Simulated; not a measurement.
# HgGeCu2S4, LDA: a self-consistent calculation at fixed positions

Program: an electronic-structure code (development build), plane waves with its own PAW datasets. The cell is a known structure type with other elements put in, then strained and with its atoms displaced. It was generated, and needn't be a real material.

## Input

Lengths are in Å, energies in eV and positions fractional. Keys for the starting density, mixing and convergence are left out.

```yaml
crystal:
  lattice:
    - [0.000339, 5.621529, -0.004944]
    - [5.624028, 0.000339, -0.001329]
    - [2.813478, 2.815745, -5.483081]
  atoms:
    - { symbol: Hg, position: [0.037071, 0.951292, 0.05439] }
    - { symbol: Ge, position: [0.456931, 0.491502, 0.028362] }
    - { symbol: Cu, position: [0.246131, 0.738068, 0.501101], spin: 1, spin_axis: [0.61549, -0.78436, -0.07715] }
    - { symbol: Cu, position: [0.772602, 0.238313, 0.507129], spin: 1, spin_axis: [-0.32832, -0.09324, 0.93995] }
    - { symbol: S, position: [0.520429, 0.577823, 0.259863] }
    - { symbol: S, position: [0.426924, 0.904828, 0.728954] }
    - { symbol: S, position: [0.09784, 0.096983, 0.298533] }
    - { symbol: S, position: [0.812021, 0.4521, 0.713662] }
kpoints:
  mp_grid: { grid: [4, 4, 4], shift: [0.0, 0.0, 0.5] }
magnetization:
  noncollinear: true
  spin_orbit: false
scf:
  occupations: { method: fermi_dirac, width: 0.0102 }
hamiltonian:
  pseudopotentials: { kind: paw }
  xc: lda
basis:
  ecutwfc: 420
```

## Result

- Free energy: -34327.8656 eV per cell, -4290.9832 eV per atom (its zero depends on the PAW datasets)
- Energy extrapolated to zero smearing: -34327.8656 eV per cell
- Valence electrons: 96
- k-points at the start of the run: 32
- Spin: spinor wavefunctions, with every site's spin moment under 0.01 μB

Electrons near each atom are the smooth valence density's integral over a sphere (radii in Å: Hg 1.40, Ge 1.40, Cu 1.40, S 1.32). The spheres may overlap, only waves up to 11 Å⁻¹ are summed, and the values aren't ionic charges.

| Atom | Electrons |
|---|---|
| Hg 1 | 18.64 |
| Ge 2 | 13.33 |
| Cu 3 | 18.56 |
| Cu 4 | 18.79 |
| S 5 | 5.56 |
| S 6 | 5.33 |
| S 7 | 5.52 |
| S 8 | 5.30 |

Long-wave Fourier components of the smooth valence density, as its integral over the cell times exp(-iG·r), in electrons:

| h k l | d, Å | Re | Im |
|---|---|---|---|
| 0 0 1 | 5.480 | -10.0 | -6.80 |
| 1 0 1 | 5.005 | -5.99 | -11.0 |
| 0 1 1 | 5.005 | 3.62 | 1.47 |
| 0 1 0 | 5.003 | 3.06 | 5.09 |
| 1 0 0 | 4.998 | 4.43 | -6.94 |
| 1 1 1 | 3.976 | -5.69 | -6.03 |
| 1 -1 0 | 3.976 | -7.19 | -2.13 |
| 1 1 2 | 3.221 | 48.6 | 1.33 |
| 1 -1 1 | 3.219 | 50.3 | -24.2 |
| 1 -1 -1 | 3.217 | 48.7 | 8.60 |
| 1 1 0 | 3.216 | 54.1 | -5.29 |
| 1 0 2 | 3.066 | 5.52 | -8.68 |
| 0 1 2 | 3.064 | 2.98 | -0.98 |
| 0 1 -1 | 3.063 | 0.85 | 5.75 |

This state isn't known to be the ground state.
